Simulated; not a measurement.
# Er2As2N8, r2SCAN: a self-consistent calculation at fixed positions

Program: an electronic-structure code (development build), plane waves with its own PAW datasets. The cell is disordered. It was generated, and needn't be a real material.

## Input

Lengths are in Å, energies in eV and positions fractional. Keys for the starting density, mixing and convergence are left out.

```yaml
crystal:
  lattice:
    - [5.643325, -0.452573, 0.574859]
    - [1.838031, 5.423295, 0.319838]
    - [0.69947, 0.01617, 4.884604]
  atoms:
    - { symbol: Er, position: [0.125793, 0.325355, 0.988182] }
    - { symbol: Er, position: [0.6635, 0.742411, 0.361266] }
    - { symbol: As, position: [0.136997, 0.996269, 0.479866] }
    - { symbol: As, position: [0.628771, 0.22778, 0.103427] }
    - { symbol: "N", position: [0.284872, 0.615095, 0.255934] }
    - { symbol: "N", position: [0.049267, 0.649769, 0.587918] }
    - { symbol: "N", position: [0.210739, 0.757798, 0.831712] }
    - { symbol: "N", position: [0.745823, 0.053643, 0.67486] }
    - { symbol: "N", position: [0.556965, 0.32561, 0.531306] }
    - { symbol: "N", position: [0.503594, 0.536127, 0.844682] }
    - { symbol: "N", position: [0.818368, 0.359051, 0.665118] }
    - { symbol: "N", position: [0.2619, 0.325695, 0.449158] }
kpoints:
  mp_grid: { grid: [4, 3, 4], shift: [0.0, 0.5, 0.5] }
magnetization:
  spin_polarized: false
scf:
  occupations: { method: fermi_dirac, width: 0.1121 }
  lower_state_search: standard
hamiltonian:
  pseudopotentials: { kind: paw }
  xc: r2scan
basis:
  ecutwfc: 500
```

## Result

- Free energy: -36981.4359 eV per cell, -3081.7863 eV per atom (its zero depends on the PAW datasets)
- Energy extrapolated to zero smearing: -36980.9685 eV per cell
- Valence electrons: 114
- k-points at the start of the run: 24
- Spin: not polarised

Electrons near each atom are the smooth valence density's integral over a sphere (radii in Å: Er 1.40, As 1.40, N 1.02). The spheres may overlap, only waves up to 11 Å⁻¹ are summed, and the values aren't ionic charges.

| Atom | Electrons |
|---|---|
| Er 1 | 19.99 |
| Er 2 | 19.93 |
| As 3 | 14.20 |
| As 4 | 14.19 |
| N 5 | 4.55 |
| N 6 | 4.58 |
| N 7 | 4.51 |
| N 8 | 4.57 |
| N 9 | 4.64 |
| N 10 | 4.59 |
| N 11 | 4.61 |
| N 12 | 4.67 |

Long-wave Fourier components of the smooth valence density, as its integral over the cell times exp(-iG·r), in electrons:

| h k l | d, Å | Re | Im |
|---|---|---|---|
| 0 1 0 | 5.550 | -7.35 | -11.4 |
| 1 0 0 | 5.374 | 0.23 | -1.99 |
| 0 0 1 | 4.785 | -7.53 | -9.55 |
| 1 1 0 | 4.403 | -3.11 | -3.41 |
| 1 0 1 | 4.049 | 9.63 | 4.89 |
| 0 1 1 | 3.711 | -6.95 | -28.3 |
| 1 1 1 | 3.666 | -6.80 | 19.1 |
| 0 1 -1 | 3.543 | -20.2 | -23.2 |
| 1 -1 0 | 3.479 | 11.2 | 9.00 |
| 1 0 -1 | 3.234 | -5.51 | -18.4 |
| 1 -1 1 | 2.981 | -12.1 | 5.01 |
| 1 1 -1 | 2.935 | -2.42 | -0.98 |
| 0 2 0 | 2.775 | -24.0 | 6.88 |
| 1 2 0 | 2.737 | 19.3 | -4.74 |

This state isn't known to be the ground state.
